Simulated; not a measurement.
# Ni4F8, r2SCAN +U: a self-consistent calculation at fixed positions

Program: an electronic-structure code (development build), plane waves with its own PAW datasets. The cell matches entry 2100985 of the Crystallography Open Database, at 0.989 times its volume per atom.

## Input

Lengths are in Å, energies in eV and positions fractional. Keys for the starting density, mixing and convergence are left out.

```yaml
crystal:
  lattice:
    - [4.63278966, 0.0, 3.07238536]
    - [0.0, 4.63278966, 0.0]
    - [4.63278966, 0.0, -3.07238536]
  atoms:
    - { symbol: Ni, position: [0.0, 0.0, 0.0] }
    - { symbol: Ni, position: [0.5, 0.0, 0.5] }
    - { symbol: Ni, position: [0.0, 0.5, 0.5] }
    - { symbol: Ni, position: [0.5, 0.5, 0.0] }
    - { symbol: F, position: [0.15178, 0.30356, 0.15178] }
    - { symbol: F, position: [0.65178, 0.30356, 0.65178] }
    - { symbol: F, position: [0.34822, 0.80356, 0.84822] }
    - { symbol: F, position: [0.84822, 0.80356, 0.34822] }
    - { symbol: F, position: [0.34822, 0.69644, 0.34822] }
    - { symbol: F, position: [0.84822, 0.69644, 0.84822] }
    - { symbol: F, position: [0.15178, 0.19644, 0.65178] }
    - { symbol: F, position: [0.65178, 0.19644, 0.15178] }
kpoints:
  mp_grid: { grid: [4, 4, 4], shift: [0.0, 0.0, 0.0] }
magnetization:
  spin_polarized: true
scf:
  occupations: { method: fermi_dirac }
hamiltonian:
  pseudopotentials: { kind: paw }
  xc: r2scan
  hubbard:
    projectors: all-electron-ortho-atomic
    sites: [{ species: Ni, l: d, u_eff: 5.53 }]
basis:
  ecutwfc: 500
```

## Result

- Free energy: -29860.9306 eV per cell, -2488.4109 eV per atom (its zero depends on the PAW datasets)
- Energy extrapolated to zero smearing: -29860.9306 eV per cell
- Valence electrons: 128
- k-points at the start of the run: 36 (the crystal's symmetry wasn't imposed)
- Spin: collinear
- Total spin moment of the cell: about 0.0 μB

Electrons near each atom are the smooth valence density's integral over a sphere (radii in Å: Ni 1.38, F 0.96). The spheres may overlap, only waves up to 11 Å⁻¹ are summed, and the values aren't ionic charges. The spin moments are the program's own, from other spheres that don't overlap.

| Atom | Electrons | Spin moment, μB |
|---|---|---|
| Ni 1 | 17.57 | -1.78 |
| Ni 2 | 17.57 | -1.78 |
| Ni 3 | 17.57 | 1.78 |
| Ni 4 | 17.57 | 1.78 |
| F 5 | 6.78 | 0.02 |
| F 6 | 6.78 | 0.02 |
| F 7 | 6.78 | -0.02 |
| F 8 | 6.78 | -0.02 |
| F 9 | 6.78 | 0.02 |
| F 10 | 6.78 | 0.02 |
| F 11 | 6.78 | -0.02 |
| F 12 | 6.78 | -0.02 |

Long-wave Fourier components of the smooth valence density, as its integral over the cell times exp(-iG·r), in electrons:

| h k l | d, Å | Re | Im |
|---|---|---|---|
| 1 1 1 | 3.276 | 60.4 | 0.00 |
| 1 -1 1 | 3.276 | 60.4 | 0.00 |
| 0 0 2 | 2.561 | 36.3 | 0.00 |
| 1 1 -1 | 2.561 | 36.3 | 0.00 |
| 1 -1 -1 | 2.561 | 36.3 | 0.00 |
| 2 0 0 | 2.561 | 36.3 | 0.00 |
| 0 2 0 | 2.316 | 17.9 | 0.00 |
| 2 0 2 | 2.316 | 17.9 | 0.00 |
| 0 1 2 | 2.241 | -32.0 | 0.00 |
| 0 1 -2 | 2.241 | 32.0 | 0.00 |
| 2 1 0 | 2.241 | -32.0 | 0.00 |
| 2 -1 0 | 2.241 | 32.0 | 0.00 |
| 1 2 1 | 2.072 | 19.6 | 0.00 |
| 1 -2 1 | 2.072 | -19.6 | 0.00 |

This state isn't known to be the ground state.
